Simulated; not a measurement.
# Si2Ir2Ho, r2SCAN +U: a self-consistent calculation at fixed positions

Program: an electronic-structure code (development build), plane waves with its own PAW datasets. The cell is strained, with displaced atoms. It was generated, and needn't be a real material.

## Input

Lengths are in Å, energies in eV and positions fractional. Keys for the starting density, mixing and convergence are left out.

```yaml
crystal:
  lattice:
    - [-0.000684, 4.105011, 0.019645]
    - [4.02639, -0.000684, -0.040395]
    - [2.061358, 2.028575, -4.930824]
  atoms:
    - { symbol: Si, position: [0.38161, 0.373055, 0.24231] }
    - { symbol: Si, position: [0.627723, 0.626244, 0.738354] }
    - { symbol: Ir, position: [0.775996, 0.256565, 0.489575], spin: 1.0 }
    - { symbol: Ir, position: [0.23823, 0.775988, 0.483273], spin: 1.0 }
    - { symbol: Ho, position: [0.988653, 0.990829, 0.022823], spin: 4.0 }
kpoints:
  mp_grid: { grid: [5, 5, 4], shift: [0.0, 0.5, 0.5] }
magnetization:
  spin_polarized: true
scf:
  occupations: { method: fermi_dirac }
hamiltonian:
  pseudopotentials: { kind: paw }
  xc: r2scan
  hubbard:
    projectors: all-electron-ortho-atomic
    sites: [{ species: Ho, l: f, u: 6.36, j: 0.47 }]
basis:
  ecutwfc: 500
```

## Result

- Free energy: -36513.3693 eV per cell, -7302.6739 eV per atom (its zero depends on the PAW datasets)
- Energy extrapolated to zero smearing: -36513.3482 eV per cell
- Valence electrons: 63
- k-points at the start of the run: 50
- Spin: collinear
- Total spin moment of the cell: about 4.1 μB

Electrons near each atom are the smooth valence density's integral over a sphere (radii in Å: Si 1.40, Ir 1.40, Ho 1.40). The spheres may overlap, only waves up to 11 Å⁻¹ are summed, and the values aren't ionic charges. The spin moments are the program's own, from other spheres that don't overlap.

| Atom | Electrons | Spin moment, μB |
|---|---|---|
| Si 1 | 4.26 | -0.01 |
| Si 2 | 4.10 | -0.01 |
| Ir 3 | 16.42 | -0.01 |
| Ir 4 | 16.43 | -0.01 |
| Ho 5 | 18.76 | 4.06 |

Eigenvalues of the Hubbard occupation matrices (spin up; spin down):

- Ho 5 4f: 1.00 1.00 1.00 1.00 1.00 1.00 1.00; 0.00 0.00 0.00 0.01 1.00 1.00 1.00

Long-wave Fourier components of the smooth valence density, as its integral over the cell times exp(-iG·r), in electrons:

| h k l | d, Å | Re | Im |
|---|---|---|---|
| 0 0 1 | 4.920 | -10.5 | -4.84 |
| 1 0 0 | 3.801 | 15.7 | 1.05 |
| 1 0 1 | 3.776 | 9.49 | -1.32 |
| 0 1 1 | 3.752 | 11.7 | -1.46 |
| 0 1 0 | 3.700 | 14.2 | 0.72 |
| 1 -1 0 | 2.874 | -4.01 | -1.00 |
| 1 1 1 | 2.874 | -4.26 | 1.08 |
| 1 0 -1 | 2.574 | 10.9 | 2.68 |
| 0 1 2 | 2.568 | 12.8 | -2.56 |
| 1 0 2 | 2.550 | 15.0 | -2.11 |
| 0 1 -1 | 2.518 | 10.9 | 2.54 |
| 1 -1 -1 | 2.505 | 27.4 | 1.39 |
| 1 1 2 | 2.490 | 27.3 | -1.45 |
| 1 1 0 | 2.474 | 27.1 | -0.88 |

This state isn't known to be the ground state. An open f shell has many self-consistent states, and a run often ends in a higher one.
